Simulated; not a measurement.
# Al2Si2O6, PBE: a self-consistent calculation at fixed positions

Program: an electronic-structure code (development build), plane waves with its own PAW datasets. The cell is a known structure type with other elements put in, at an estimated volume. It was generated, and needn't be a real material.

## Input

Lengths are in Å, energies in eV and positions fractional. Keys for the starting density, mixing and convergence are left out.

```yaml
crystal:
  lattice:
    - [4.702212, 0.0, 0.0]
    - [-2.351106, 4.072241, 0.0]
    - [-2.351106, 1.357414, 4.826378]
  atoms:
    - { symbol: Al, position: [0.0, 0.0, 0.0] }
    - { symbol: Al, position: [0.5, 0.5, 0.5] }
    - { symbol: Si, position: [0.25, 0.75, 0.75] }
    - { symbol: Si, position: [0.75, 0.25, 0.25] }
    - { symbol: O, position: [0.94095, 0.75, 0.75] }
    - { symbol: O, position: [0.25, 0.44095, 0.75] }
    - { symbol: O, position: [0.55905, 0.05905, 0.75] }
    - { symbol: O, position: [0.05905, 0.25, 0.25] }
    - { symbol: O, position: [0.75, 0.55905, 0.25] }
    - { symbol: O, position: [0.44095, 0.94095, 0.25] }
kpoints:
  mp_grid: { grid: [5, 5, 4], shift: [0.0, 0.0, 0.0] }
magnetization:
  spin_polarized: false
scf:
  occupations: { method: fermi_dirac }
  lower_state_search: "off"
hamiltonian:
  pseudopotentials: { kind: paw }
  xc: pbe
basis:
  ecutwfc: 420
```

## Result

- Free energy: -5750.6103 eV per cell, -575.0610 eV per atom (its zero depends on the PAW datasets)
- Energy extrapolated to zero smearing: -5750.5436 eV per cell
- Valence electrons: 50
- k-points at the start of the run: 33
- Spin: not polarised

Electrons near each atom are the smooth valence density's integral over a sphere (radii in Å: Al 1.40, Si 1.40, O 0.95). The spheres may overlap, only waves up to 11 Å⁻¹ are summed, and the values aren't ionic charges.

| Atom | Electrons |
|---|---|
| Al 1 | 2.78 |
| Al 2 | 2.78 |
| Si 3 | 9.03 |
| Si 4 | 9.03 |
| O 5 | 6.02 |
| O 6 | 6.02 |
| O 7 | 6.02 |
| O 8 | 6.02 |
| O 9 | 6.02 |
| O 10 | 6.02 |

Long-wave Fourier components of the smooth valence density, as its integral over the cell times exp(-iG·r), in electrons:

| h k l | d, Å | Re | Im |
|---|---|---|---|
| 0 1 1 | 3.549 | -4.17 | 0.00 |
| 1 0 -1 | 3.549 | -4.17 | 0.00 |
| 1 -1 0 | 3.549 | -4.17 | 0.00 |
| 0 1 -1 | 2.705 | 4.27 | 0.00 |
| 1 -1 -2 | 2.705 | 4.27 | 0.00 |
| 1 0 1 | 2.705 | 4.27 | 0.00 |
| 0 0 2 | 2.413 | -23.8 | 0.00 |
| 1 1 0 | 2.351 | -10.1 | 0.00 |
| 1 -2 -1 | 2.351 | -10.1 | 0.00 |
| 2 -1 -1 | 2.351 | -10.1 | 0.00 |
| 1 1 1 | 2.114 | -16.9 | 0.00 |
| 1 1 -1 | 2.114 | 16.9 | 0.00 |
| 1 -2 0 | 2.114 | -16.9 | 0.00 |
| 1 -2 -2 | 2.114 | 16.9 | 0.00 |

This state isn't known to be the ground state.
